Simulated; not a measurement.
# MoO6CoSr2, PBE +U: a self-consistent calculation at fixed positions

Program: an electronic-structure code (development build), plane waves with its own PAW datasets. The cell matches entry 1541625 of the Crystallography Open Database, at 0.961 times its volume per atom.

## Input

Lengths are in Å, energies in eV and positions fractional. Keys for the starting density, mixing and convergence are left out.

```yaml
crystal:
  lattice:
    - [0.0, 3.90635319, 3.90635319]
    - [3.90635319, 0.0, 3.90635319]
    - [3.90635319, 3.90635319, 0.0]
  atoms:
    - { symbol: Mo, position: [0.0, 0.0, 0.0], spin: 0.22 }
    - { symbol: O, position: [0.75, 0.25, 0.25] }
    - { symbol: O, position: [0.25, 0.75, 0.25] }
    - { symbol: O, position: [0.25, 0.75, 0.75] }
    - { symbol: O, position: [0.75, 0.25, 0.75] }
    - { symbol: O, position: [0.25, 0.25, 0.75] }
    - { symbol: O, position: [0.75, 0.75, 0.25] }
    - { symbol: Co, position: [0.5, 0.5, 0.5], spin: -3.09 }
    - { symbol: Sr, position: [0.25, 0.25, 0.25] }
    - { symbol: Sr, position: [0.75, 0.75, 0.75] }
kpoints:
  mp_grid: { grid: [4, 4, 4], shift: [0.0, 0.0, 0.0] }
magnetization:
  spin_polarized: true
scf:
  occupations: { method: fermi_dirac }
hamiltonian:
  pseudopotentials: { kind: paw }
  xc: pbe
  hubbard:
    projectors: all-electron-ortho-atomic
    sites:
      - { species: Co, l: d, u_eff: 5.16 }
      - { species: Mo, l: d, u_eff: 2.62 }
basis:
  ecutwfc: 420
```

## Result

- Free energy: -20577.3368 eV per cell, -2057.7337 eV per atom (its zero depends on the PAW datasets)
- Energy extrapolated to zero smearing: -20577.3343 eV per cell
- Valence electrons: 87
- k-points at the start of the run: 36 (the crystal's symmetry wasn't imposed)
- Spin: collinear
- Total spin moment of the cell: about -3.0 μB

Electrons near each atom are the smooth valence density's integral over a sphere (radii in Å: Mo 1.40, O 0.95, Co 1.39, Sr 1.40). The spheres may overlap, only waves up to 11 Å⁻¹ are summed, and the values aren't ionic charges. The spin moments are the program's own, from other spheres that don't overlap.

| Atom | Electrons | Spin moment, μB |
|---|---|---|
| Mo 1 | 13.48 | -0.03 |
| O 2 | 5.74 | -0.04 |
| O 3 | 5.74 | -0.04 |
| O 4 | 5.74 | -0.04 |
| O 5 | 5.74 | -0.04 |
| O 6 | 5.74 | -0.04 |
| O 7 | 5.74 | -0.04 |
| Co 8 | 17.41 | -2.52 |
| Sr 9 | 8.05 | 0.00 |
| Sr 10 | 8.05 | 0.00 |

Long-wave Fourier components of the smooth valence density, as its integral over the cell times exp(-iG·r), in electrons:

| h k l | d, Å | Re | Im |
|---|---|---|---|
| 0 0 1 | 4.511 | -4.29 | 0.00 |
| 0 1 0 | 4.511 | -4.29 | 0.00 |
| 1 0 0 | 4.511 | -4.29 | 0.00 |
| 1 1 1 | 4.511 | -4.32 | 0.00 |
| 0 1 1 | 3.906 | 21.4 | 0.00 |
| 1 0 1 | 3.906 | 21.4 | 0.00 |
| 1 1 0 | 3.906 | 21.4 | 0.00 |
| 1 2 1 | 2.762 | 18.6 | 0.00 |
| 2 1 1 | 2.762 | 18.6 | 0.00 |
| 0 1 -1 | 2.762 | 18.5 | 0.00 |
| 1 0 -1 | 2.762 | 18.5 | 0.00 |
| 1 1 2 | 2.762 | 18.6 | 0.00 |
| 1 -1 0 | 2.762 | 18.5 | 0.00 |
| 0 1 2 | 2.356 | -5.27 | 0.00 |

This state isn't known to be the ground state.
